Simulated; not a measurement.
# F6KYCs2, r2SCAN: a self-consistent calculation at fixed positions

Program: an electronic-structure code (development build), plane waves with its own PAW datasets. The cell is strained, with displaced atoms. It was generated, and needn't be a real material.

## Input

Lengths are in Å, energies in eV and positions fractional. Keys for the starting density, mixing and convergence are left out.

```yaml
crystal:
  lattice:
    - [0.03798, 4.801371, 4.918568]
    - [4.862232, 0.008961, 4.947587]
    - [4.86635, 4.834508, 0.004843]
  atoms:
    - { symbol: F, position: [0.78898, 0.219825, 0.243904] }
    - { symbol: F, position: [0.231788, 0.776404, 0.219572] }
    - { symbol: F, position: [0.202161, 0.775287, 0.777136] }
    - { symbol: F, position: [0.764411, 0.223968, 0.779828] }
    - { symbol: F, position: [0.220413, 0.218186, 0.791099] }
    - { symbol: F, position: [0.774936, 0.785443, 0.218041] }
    - { symbol: K, position: [0.482328, 0.488166, 0.523798] }
    - { symbol: "Y", position: [0.996233, 0.013968, 0.995225] }
    - { symbol: Cs, position: [0.271169, 0.245311, 0.265155] }
    - { symbol: Cs, position: [0.743695, 0.755573, 0.73481] }
kpoints:
  mp_grid: { grid: [3, 3, 3], shift: [0.5, 0.5, 0.0] }
magnetization:
  spin_polarized: false
scf:
  occupations: { method: fermi_dirac }
  lower_state_search: "off"
hamiltonian:
  pseudopotentials: { kind: paw }
  xc: r2scan
basis:
  ecutwfc: 500
```

## Result

- Free energy: -21650.8368 eV per cell, -2165.0837 eV per atom (its zero depends on the PAW datasets)
- Energy extrapolated to zero smearing: -21650.8368 eV per cell
- Valence electrons: 80
- k-points at the start of the run: 14
- Spin: not polarised

Electrons near each atom are the smooth valence density's integral over a sphere (radii in Å: F 0.96, K 1.40, Y 1.40, Cs 1.40). The spheres may overlap, only waves up to 11 Å⁻¹ are summed, and the values aren't ionic charges.

| Atom | Electrons |
|---|---|
| F 1 | 6.72 |
| F 2 | 6.72 |
| F 3 | 6.72 |
| F 4 | 6.74 |
| F 5 | 6.75 |
| F 6 | 6.72 |
| K 7 | 7.85 |
| Y 8 | 9.01 |
| Cs 9 | 6.66 |
| Cs 10 | 6.66 |

Long-wave Fourier components of the smooth valence density, as its integral over the cell times exp(-iG·r), in electrons:

| h k l | d, Å | Re | Im |
|---|---|---|---|
| 1 1 1 | 5.635 | 6.65 | -0.65 |
| 0 0 1 | 5.628 | 6.87 | 1.09 |
| 0 1 0 | 5.620 | 8.75 | -1.19 |
| 1 0 0 | 5.576 | 7.24 | -0.39 |
| 1 1 0 | 4.931 | 17.2 | 2.03 |
| 0 1 1 | 4.845 | 17.0 | -0.79 |
| 1 0 1 | 4.813 | 17.0 | -0.21 |
| 1 2 1 | 3.468 | 8.33 | 0.14 |
| 0 1 -1 | 3.453 | 9.00 | 1.36 |
| 1 0 -1 | 3.444 | 8.98 | -0.33 |
| 2 1 1 | 3.436 | 7.56 | -0.05 |
| 1 1 2 | 3.430 | 7.69 | -0.79 |
| 1 -1 0 | 3.400 | 8.66 | 0.57 |
| 1 2 0 | 2.969 | -2.46 | -1.97 |

This state isn't known to be the ground state.
